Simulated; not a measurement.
# Mo, r2SCAN: a self-consistent calculation at fixed positions

Program: an electronic-structure code (development build), plane waves with its own PAW datasets. The cell matches entry 4001313 of the Crystallography Open Database, at 1.020 times its volume per atom.

## Input

Lengths are in Å, energies in eV and positions fractional. Keys for the starting density, mixing and convergence are left out.

```yaml
crystal:
  lattice:
    - [-1.58330393, 1.58330393, 1.58330393]
    - [1.58330393, -1.58330393, 1.58330393]
    - [1.58330393, 1.58330393, -1.58330393]
  atoms:
    - { symbol: Mo, position: [0.0, 0.0, 0.0] }
kpoints:
  mp_grid: { grid: [8, 8, 8], shift: [0.0, 0.0, 0.0] }
magnetization:
  spin_polarized: false
scf:
  occupations: { method: fermi_dirac }
  lower_state_search: "off"
hamiltonian:
  pseudopotentials: { kind: paw }
  xc: r2scan
basis:
  ecutwfc: 500
```

## Result

- Free energy: -4967.5867 eV per cell, -4967.5867 eV per atom (its zero depends on the PAW datasets)
- Energy extrapolated to zero smearing: -4967.5754 eV per cell
- Valence electrons: 14
- k-points at the start of the run: 29
- Spin: not polarised

Electrons near each atom are the smooth valence density's integral over a sphere (radii in Å: Mo 1.40). The spheres may overlap, only waves up to 11 Å⁻¹ are summed, and the values aren't ionic charges.

| Atom | Electrons |
|---|---|
| Mo 1 | 12.80 |

Long-wave Fourier components of the smooth valence density, as its integral over the cell times exp(-iG·r), in electrons:

| h k l | d, Å | Re | Im |
|---|---|---|---|
| 0 0 1 | 2.239 | 5.21 | 0.00 |
| 0 1 0 | 2.239 | 5.21 | 0.00 |
| 0 1 -1 | 2.239 | 5.21 | 0.00 |
| 1 0 0 | 2.239 | 5.21 | 0.00 |
| 1 0 -1 | 2.239 | 5.21 | 0.00 |
| 1 -1 0 | 2.239 | 5.21 | 0.00 |
| 1 1 -1 | 1.583 | 2.53 | 0.00 |
| 1 -1 1 | 1.583 | 2.53 | 0.00 |
| 1 -1 -1 | 1.583 | 2.53 | 0.00 |
| 0 2 -1 | 1.293 | 1.32 | 0.00 |
| 1 1 0 | 1.293 | 1.32 | 0.00 |
| 1 1 -2 | 1.293 | 1.32 | 0.00 |
| 0 1 1 | 1.293 | 1.32 | 0.00 |
| 0 1 -2 | 1.293 | 1.32 | 0.00 |

This state isn't known to be the ground state.
